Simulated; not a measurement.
# Cu3NbS4, r2SCAN +U: a self-consistent calculation at fixed positions

Program: an electronic-structure code (development build), plane waves with its own PAW datasets. The cell matches entry 2206580 of the Crystallography Open Database, at 1.001 times its volume per atom.

## Input

Lengths are in Å, energies in eV and positions fractional. Keys for the starting density, mixing and convergence are left out.

```yaml
crystal:
  lattice:
    - [5.50148835, 0.0, 0.0]
    - [0.0, 5.50148835, 0.0]
    - [0.0, 0.0, 5.50148835]
  atoms:
    - { symbol: Cu, position: [0.5, 0.0, 0.0] }
    - { symbol: Cu, position: [0.0, 0.5, 0.0] }
    - { symbol: Cu, position: [0.0, 0.0, 0.5] }
    - { symbol: Nb, position: [0.0, 0.0, 0.0] }
    - { symbol: S, position: [0.2426, 0.2426, 0.2426] }
    - { symbol: S, position: [0.2426, 0.7574, 0.7574] }
    - { symbol: S, position: [0.7574, 0.7574, 0.2426] }
    - { symbol: S, position: [0.7574, 0.2426, 0.7574] }
kpoints:
  mp_grid: { grid: [3, 3, 3], shift: [0.5, 0.5, 0.5] }
magnetization:
  spin_polarized: false
scf:
  occupations: { method: fermi_dirac }
hamiltonian:
  pseudopotentials: { kind: paw }
  xc: r2scan
  hubbard:
    projectors: all-electron-ortho-atomic
    sites: [{ species: Cu, l: d, u_eff: 4.1 }]
basis:
  ecutwfc: 500
```

## Result

- Free energy: -28084.9738 eV per cell, -3510.6217 eV per atom (its zero depends on the PAW datasets)
- Energy extrapolated to zero smearing: -28084.9738 eV per cell
- Valence electrons: 94
- k-points at the start of the run: 4
- Spin: not polarised

Electrons near each atom are the smooth valence density's integral over a sphere (radii in Å: Cu 1.40, Nb 1.40, S 1.32). The spheres may overlap, only waves up to 11 Å⁻¹ are summed, and the values aren't ionic charges.

| Atom | Electrons |
|---|---|
| Cu 1 | 18.78 |
| Cu 2 | 18.78 |
| Cu 3 | 18.78 |
| Nb 4 | 11.72 |
| S 5 | 5.46 |
| S 6 | 5.46 |
| S 7 | 5.46 |
| S 8 | 5.46 |

Eigenvalues of the Hubbard occupation matrices (for one spin):

- Cu 1 3d: 0.96 0.97 0.99 0.99 0.99
- Cu 2 3d: 0.96 0.97 0.99 0.99 0.99
- Cu 3 3d: 0.96 0.97 0.99 0.99 0.99

Long-wave Fourier components of the smooth valence density, as its integral over the cell times exp(-iG·r), in electrons:

| h k l | d, Å | Re | Im |
|---|---|---|---|
| 0 0 1 | 5.502 | 28.6 | 0.00 |
| 0 1 0 | 5.502 | 28.6 | 0.00 |
| 1 0 0 | 5.502 | 28.6 | 0.00 |
| 0 1 1 | 3.890 | -7.50 | 0.00 |
| 0 1 -1 | 3.890 | -7.50 | 0.00 |
| 1 0 1 | 3.890 | -7.50 | 0.00 |
| 1 0 -1 | 3.890 | -7.50 | 0.00 |
| 1 1 0 | 3.890 | -7.50 | 0.00 |
| 1 -1 0 | 3.890 | -7.50 | 0.00 |
| 1 1 1 | 3.176 | -37.7 | 11.4 |
| 1 1 -1 | 3.176 | -37.7 | -11.4 |
| 1 -1 1 | 3.176 | -37.7 | -11.4 |
| 1 -1 -1 | 3.176 | -37.7 | 11.4 |
| 0 0 2 | 2.751 | 39.4 | 0.00 |

This state isn't known to be the ground state.
